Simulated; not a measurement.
# Ba2Ti2O6, r2SCAN +U: a self-consistent calculation at fixed positions

Program: an electronic-structure code (development build), plane waves with its own PAW datasets. The cell matches entry 5910149 of the Crystallography Open Database, at 0.961 times its volume per atom.

## Input

Lengths are in Å, energies in eV and positions fractional. Keys for the starting density, mixing and convergence are left out.

```yaml
crystal:
  lattice:
    - [3.91739094, 0.0, 0.0]
    - [0.0, 7.83478188, 0.0]
    - [0.0, 0.0, 3.91739094]
  atoms:
    - { symbol: Ba, position: [0.0, 0.0, 0.0] }
    - { symbol: Ba, position: [0.0, 0.5, 0.0] }
    - { symbol: Ti, position: [0.5, 0.25, 0.5] }
    - { symbol: Ti, position: [0.5, 0.75, 0.5] }
    - { symbol: O, position: [0.5, 0.25, 0.0] }
    - { symbol: O, position: [0.5, 0.75, 0.0] }
    - { symbol: O, position: [0.0, 0.25, 0.5] }
    - { symbol: O, position: [0.0, 0.75, 0.5] }
    - { symbol: O, position: [0.5, 0.0, 0.5] }
    - { symbol: O, position: [0.5, 0.5, 0.5] }
kpoints:
  mp_grid: { grid: [5, 3, 5], shift: [0.5, 0.5, 0.5] }
magnetization:
  spin_polarized: true
scf:
  occupations: { method: fermi_dirac, width: 0.0184 }
hamiltonian:
  pseudopotentials: { kind: paw }
  xc: r2scan
  hubbard:
    projectors: all-electron-ortho-atomic
    sites:
      - { species: Ti, l: d, u_eff: 2.14 }
      - { species: O, l: p, u_eff: 6.19 }
basis:
  ecutwfc: 500
```

## Result

- Free energy: -20351.0766 eV per cell, -2035.1077 eV per atom (its zero depends on the PAW datasets)
- Energy extrapolated to zero smearing: -20351.0766 eV per cell
- Valence electrons: 80
- k-points at the start of the run: 12
- Spin: collinear, with every site's spin moment under 0.01 μB

Electrons near each atom are the smooth valence density's integral over a sphere (radii in Å: Ba 1.40, Ti 1.40, O 0.95). The spheres may overlap, only waves up to 11 Å⁻¹ are summed, and the values aren't ionic charges.

| Atom | Electrons |
|---|---|
| Ba 1 | 7.47 |
| Ba 2 | 7.47 |
| Ti 3 | 11.77 |
| Ti 4 | 11.77 |
| O 5 | 5.88 |
| O 6 | 5.88 |
| O 7 | 5.88 |
| O 8 | 5.88 |
| O 9 | 5.88 |
| O 10 | 5.88 |

Long-wave Fourier components of the smooth valence density, as its integral over the cell times exp(-iG·r), in electrons:

| h k l | d, Å | Re | Im |
|---|---|---|---|
| 0 0 1 | 3.917 | -16.8 | 0.00 |
| 0 2 0 | 3.917 | -16.8 | 0.00 |
| 1 0 0 | 3.917 | -16.8 | 0.00 |
| 0 2 1 | 2.770 | 10.2 | 0.00 |
| 0 2 -1 | 2.770 | 10.2 | 0.00 |
| 1 0 1 | 2.770 | 10.2 | 0.00 |
| 1 0 -1 | 2.770 | 10.2 | 0.00 |
| 1 2 0 | 2.770 | 10.2 | 0.00 |
| 1 -2 0 | 2.770 | 10.2 | 0.00 |
| 1 2 1 | 2.262 | 14.3 | 0.00 |
| 1 2 -1 | 2.262 | 14.3 | 0.00 |
| 1 -2 1 | 2.262 | 14.3 | 0.00 |
| 1 -2 -1 | 2.262 | 14.3 | 0.00 |
| 0 0 2 | 1.959 | 28.9 | 0.00 |

This state isn't known to be the ground state.
